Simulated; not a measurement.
# Ta2I4F2, a composed functional: a self-consistent calculation at fixed positions

Program: an electronic-structure code (development build), plane waves with its own PAW datasets. The cell is a known structure type with other elements put in, at an estimated volume. It was generated, and needn't be a real material.

## Input

Lengths are in Å, energies in eV and positions fractional. Keys for the starting density, mixing and convergence are left out.

```yaml
crystal:
  lattice:
    - [0.0, 3.943206, 0.0]
    - [7.81179, -1.971603, 0.0]
    - [2.016488, 0.0, -7.350861]
  atoms:
    - { symbol: Ta, position: [0.00031, 0.00062, 0.7074] }
    - { symbol: Ta, position: [0.99969, 0.99938, 0.2926] }
    - { symbol: I, position: [0.12782, 0.25564, 0.9322] }
    - { symbol: I, position: [0.87218, 0.74436, 0.0678] }
    - { symbol: I, position: [0.15473, 0.30946, 0.4143] }
    - { symbol: I, position: [0.84527, 0.69054, 0.5857] }
    - { symbol: F, position: [0.4977, 0.9954, 0.707] }
    - { symbol: F, position: [0.5023, 0.0046, 0.293] }
kpoints:
  mp_grid: { grid: [3, 1, 1], shift: [0, 0, 0] }
magnetization:
  spin_polarized: false
scf:
  occupations: { method: cold, width: 0.0107 }
hamiltonian:
  pseudopotentials: { kind: paw }
  xc:
    exchange: pbe
    correlation: pbe
    exx: { coeff: 0.23, omega: 0.247 }
basis:
  ecutwfc: 420
```

## Result

The hybrid ran on the mesh above. Its free energy and density were then corrected to a 5×3×3 mesh, by adding the change that a PBE run showed between the two meshes.

- Free energy: -51553.4378 eV per cell, -6444.1797 eV per atom (its zero depends on the PAW datasets)
- Valence electrons: 108
- k-points at the start of the run: 2
- Spin: not polarised

Electrons near each atom are the smooth valence density's integral over a sphere (radii in Å: Ta 1.40, I 1.40, F 0.96). The spheres may overlap, only waves up to 11 Å⁻¹ are summed, and the values aren't ionic charges.

| Atom | Electrons |
|---|---|
| Ta 1 | 11.25 |
| Ta 2 | 11.25 |
| I 3 | 15.13 |
| I 4 | 15.13 |
| I 5 | 15.15 |
| I 6 | 15.15 |
| F 7 | 6.83 |
| F 8 | 6.83 |

Long-wave Fourier components of the smooth valence density, as its integral over the cell times exp(-iG·r), in electrons:

| h k l | d, Å | Re | Im |
|---|---|---|---|
| 0 1 0 | 7.534 | 23.8 | 0.00 |
| 0 0 1 | 7.351 | -7.93 | 0.00 |
| 0 1 1 | 6.135 | -3.10 | 0.00 |
| 0 1 -1 | 4.679 | 1.11 | 0.00 |
| 1 0 0 | 3.815 | 34.9 | 0.00 |
| 1 -1 0 | 3.815 | 34.9 | 0.00 |
| 0 2 1 | 3.783 | -7.10 | 0.00 |
| 0 2 0 | 3.767 | -13.6 | 0.00 |
| 0 1 2 | 3.713 | 9.23 | 0.00 |
| 0 0 2 | 3.675 | 3.31 | 0.00 |
| 1 0 1 | 3.483 | -0.30 | 0.00 |
| 1 -1 -1 | 3.483 | -0.30 | 0.00 |
| 1 0 -1 | 3.297 | 4.88 | 0.00 |
| 1 -1 1 | 3.297 | 4.89 | 0.00 |

This state isn't known to be the ground state.
